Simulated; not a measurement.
# Dy2H4, PBE: a self-consistent calculation at fixed positions

Program: an electronic-structure code (development build), plane waves with its own PAW datasets. The cell is strained, with displaced atoms. It was generated, and needn't be a real material.

## Input

Lengths are in Å, energies in eV and positions fractional. Keys for the starting density, mixing and convergence are left out.

```yaml
crystal:
  lattice:
    - [-2.64307, 5.264117, 2.658788]
    - [2.643749, 0.016347, 2.626773]
    - [2.65961, 2.640084, 0.000487]
  atoms:
    - { symbol: Dy, position: [0.034144, 0.967482, 0.022758] }
    - { symbol: Dy, position: [0.519221, 0.446871, 0.039332] }
    - { symbol: H, position: [0.160228, 0.465037, 0.21002] }
    - { symbol: H, position: [0.599205, 0.955717, 0.202822] }
    - { symbol: H, position: [0.411857, 0.123997, 0.711638] }
    - { symbol: H, position: [0.839682, 0.556054, 0.794892] }
kpoints:
  mp_grid: { grid: [3, 6, 6], shift: [0.5, 0.0, 0.0] }
magnetization:
  spin_polarized: false
scf:
  occupations: { method: fermi_dirac }
  lower_state_search: "off"
hamiltonian:
  pseudopotentials: { kind: paw }
  xc: pbe
basis:
  ecutwfc: 420
```

## Result

- Free energy: -21269.2836 eV per cell, -3544.8806 eV per atom (its zero depends on the PAW datasets)
- Energy extrapolated to zero smearing: -21268.5506 eV per cell
- Valence electrons: 44
- k-points at the start of the run: 56
- Spin: not polarised

Electrons near each atom are the smooth valence density's integral over a sphere (radii in Å: Dy 1.40, H 0.66). The spheres may overlap, only waves up to 11 Å⁻¹ are summed, and the values aren't ionic charges.

| Atom | Electrons |
|---|---|
| Dy 1 | 17.92 |
| Dy 2 | 18.11 |
| H 3 | 0.71 |
| H 4 | 0.74 |
| H 5 | 0.70 |
| H 6 | 0.69 |

Long-wave Fourier components of the smooth valence density, as the integral over the cell of the density times exp(-iG·r), in electrons:

| h k l | d, Å | Re | Im |
|---|---|---|---|
| 1 0 0 | 6.107 | -0.89 | -1.56 |
| 0 1 1 | 3.196 | 0.06 | -0.26 |
| 1 0 1 | 3.178 | -0.19 | 0.37 |
| 0 1 0 | 3.167 | 0.27 | -1.87 |
| 1 1 1 | 3.054 | 26.3 | -2.44 |
| 2 0 0 | 3.054 | 24.1 | -8.44 |
| 0 0 1 | 3.053 | 25.6 | -4.95 |
| 1 -1 0 | 3.029 | 22.0 | -10.9 |
| 1 -1 -1 | 2.651 | 19.7 | -5.59 |
| 1 1 0 | 2.635 | 20.3 | 2.80 |
| 2 0 1 | 2.632 | 17.1 | -11.9 |
| 1 0 -1 | 2.432 | 0.61 | -1.87 |
| 2 1 1 | 2.425 | -0.03 | -2.29 |
| 2 -1 0 | 2.412 | 0.35 | -0.53 |

This state isn't known to be the ground state. Spin polarisation was switched off, and a magnetic state may lie much lower.
